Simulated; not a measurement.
# O4I2Bi2Ba2, PBE: a self-consistent calculation at fixed positions

Program: an electronic-structure code (development build), plane waves with its own PAW datasets. The cell is disordered. It was generated, and needn't be a real material.

## Input

Lengths are in Å, energies in eV and positions fractional. Keys for the starting density, mixing and convergence are left out.

```yaml
crystal:
  lattice:
    - [6.085658, 1.252901, -1.534914]
    - [0.282048, 6.996116, -0.162316]
    - [-0.694902, 0.499808, 6.626401]
  atoms:
    - { symbol: O, position: [0.141614, 0.16397, 0.784276] }
    - { symbol: O, position: [0.978278, 0.187542, 0.467211] }
    - { symbol: O, position: [0.1985, 0.941788, 0.456854] }
    - { symbol: O, position: [0.93859, 0.569895, 0.654173] }
    - { symbol: I, position: [0.715695, 0.480491, 0.217985] }
    - { symbol: I, position: [0.34294, 0.507254, 0.819083] }
    - { symbol: Bi, position: [0.147726, 0.329612, 0.121325] }
    - { symbol: Bi, position: [0.703014, 0.338369, 0.655606] }
    - { symbol: Ba, position: [0.999892, 0.858677, 0.004649] }
    - { symbol: Ba, position: [0.632699, 0.939566, 0.380406] }
kpoints:
  mp_grid: { grid: [3, 3, 3], shift: [0.5, 0.5, 0.0] }
magnetization:
  spin_polarized: false
scf:
  occupations: { method: fermi_dirac }
  lower_state_search: "off"
hamiltonian:
  pseudopotentials: { kind: paw }
  xc: pbe
basis:
  ecutwfc: 420
```

## Result

- Free energy: -53979.2598 eV per cell, -5397.9260 eV per atom (its zero depends on the PAW datasets)
- Energy extrapolated to zero smearing: -53979.1597 eV per cell
- Valence electrons: 108
- k-points at the start of the run: 14
- Spin: not polarised

Electrons near each atom are the smooth valence density's integral over a sphere (radii in Å: O 0.95, I 1.40, Bi 1.40, Ba 1.40). The spheres may overlap, only waves up to 11 Å⁻¹ are summed, and the values aren't ionic charges.

| Atom | Electrons |
|---|---|
| O 1 | 5.35 |
| O 2 | 5.34 |
| O 3 | 5.32 |
| O 4 | 5.45 |
| I 5 | 15.11 |
| I 6 | 15.08 |
| Bi 7 | 12.76 |
| Bi 8 | 12.73 |
| Ba 9 | 7.34 |
| Ba 10 | 7.34 |

Long-wave Fourier components of the smooth valence density, as the integral over the cell of the density times exp(-iG·r), in electrons:

| h k l | d, Å | Re | Im |
|---|---|---|---|
| 0 1 0 | 6.737 | -25.7 | -20.3 |
| 0 0 1 | 6.267 | 0.04 | 3.04 |
| 1 0 0 | 5.835 | 11.2 | 2.10 |
| 1 0 -1 | 5.269 | -8.81 | -13.8 |
| 1 1 0 | 5.150 | 9.64 | -12.6 |
| 0 1 1 | 4.934 | -10.2 | -5.63 |
| 1 1 -1 | 4.438 | 10.6 | -2.49 |
| 0 1 -1 | 4.307 | -14.9 | 8.37 |
| 1 -1 0 | 3.919 | 9.05 | -3.00 |
| 1 -1 -1 | 3.912 | 19.8 | 8.70 |
| 1 0 1 | 3.685 | 12.1 | -15.2 |
| 1 1 1 | 3.638 | -19.4 | 22.8 |
| 0 2 0 | 3.369 | 16.2 | 15.6 |
| 1 2 0 | 3.332 | -18.8 | -1.63 |

This state isn't known to be the ground state.
